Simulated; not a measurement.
# Ga3Zr2, PBE: a self-consistent calculation at fixed positions

Program: an electronic-structure code (development build), plane waves with its own PAW datasets. The cell is a crystal's, with a point defect. It was generated, and needn't be a real material.

## Input

Lengths are in Å, energies in eV and positions fractional. Keys for the starting density, mixing and convergence are left out.

```yaml
crystal:
  lattice:
    - [3.997041, 0.011404, -0.004381]
    - [-1.992916, 3.433277, 3.880791]
    - [1.984373, -3.453523, 3.894396]
  atoms:
    - { symbol: Ga, position: [0.262494, 0.089844, 0.442426] }
    - { symbol: Ga, position: [0.411433, 0.627944, 0.879293] }
    - { symbol: Ga, position: [0.638471, 0.403907, 0.103074] }
    - { symbol: Zr, position: [0.04185, 0.006179, 0.005875] }
    - { symbol: Zr, position: [0.953327, 0.464003, 0.505246] }
kpoints:
  mp_grid: { grid: [5, 4, 4], shift: [0.5, 0.0, 0.0] }
magnetization:
  spin_polarized: false
scf:
  occupations: { method: fermi_dirac }
  lower_state_search: "off"
hamiltonian:
  pseudopotentials: { kind: paw }
  xc: pbe
basis:
  ecutwfc: 420
```

## Result

- Free energy: -19717.7878 eV per cell, -3943.5576 eV per atom (its zero depends on the PAW datasets)
- Energy extrapolated to zero smearing: -19717.7298 eV per cell
- Valence electrons: 63
- k-points at the start of the run: 42
- Spin: not polarised

Electrons near each atom are the smooth valence density's integral over a sphere (radii in Å: Ga 1.40, Zr 1.40). The spheres may overlap, only waves up to 11 Å⁻¹ are summed, and the values aren't ionic charges.

| Atom | Electrons |
|---|---|
| Ga 1 | 12.19 |
| Ga 2 | 12.12 |
| Ga 3 | 12.40 |
| Zr 4 | 9.82 |
| Zr 5 | 9.86 |

Long-wave Fourier components of the smooth valence density, as its integral over the cell times exp(-iG·r), in electrons:

| h k l | d, Å | Re | Im |
|---|---|---|---|
| 0 0 1 | 5.173 | 6.62 | -3.07 |
| 0 1 0 | 5.147 | -7.33 | -6.74 |
| 0 1 1 | 3.888 | -15.7 | 3.89 |
| 1 -1 0 | 3.558 | 7.53 | -11.0 |
| 1 0 1 | 3.552 | -5.91 | 5.89 |
| 1 0 0 | 3.467 | -2.31 | -7.24 |
| 1 -1 1 | 3.450 | -4.24 | 4.91 |
| 0 1 -1 | 3.449 | 4.38 | 10.0 |
| 1 -1 -1 | 2.593 | 21.0 | 6.35 |
| 0 0 2 | 2.587 | 18.5 | 5.09 |
| 1 1 1 | 2.582 | 23.3 | 6.09 |
| 1 0 2 | 2.581 | 22.7 | -7.44 |
| 1 -2 0 | 2.579 | 25.3 | -5.28 |
| 0 2 0 | 2.573 | 15.2 | -6.23 |

This state isn't known to be the ground state.
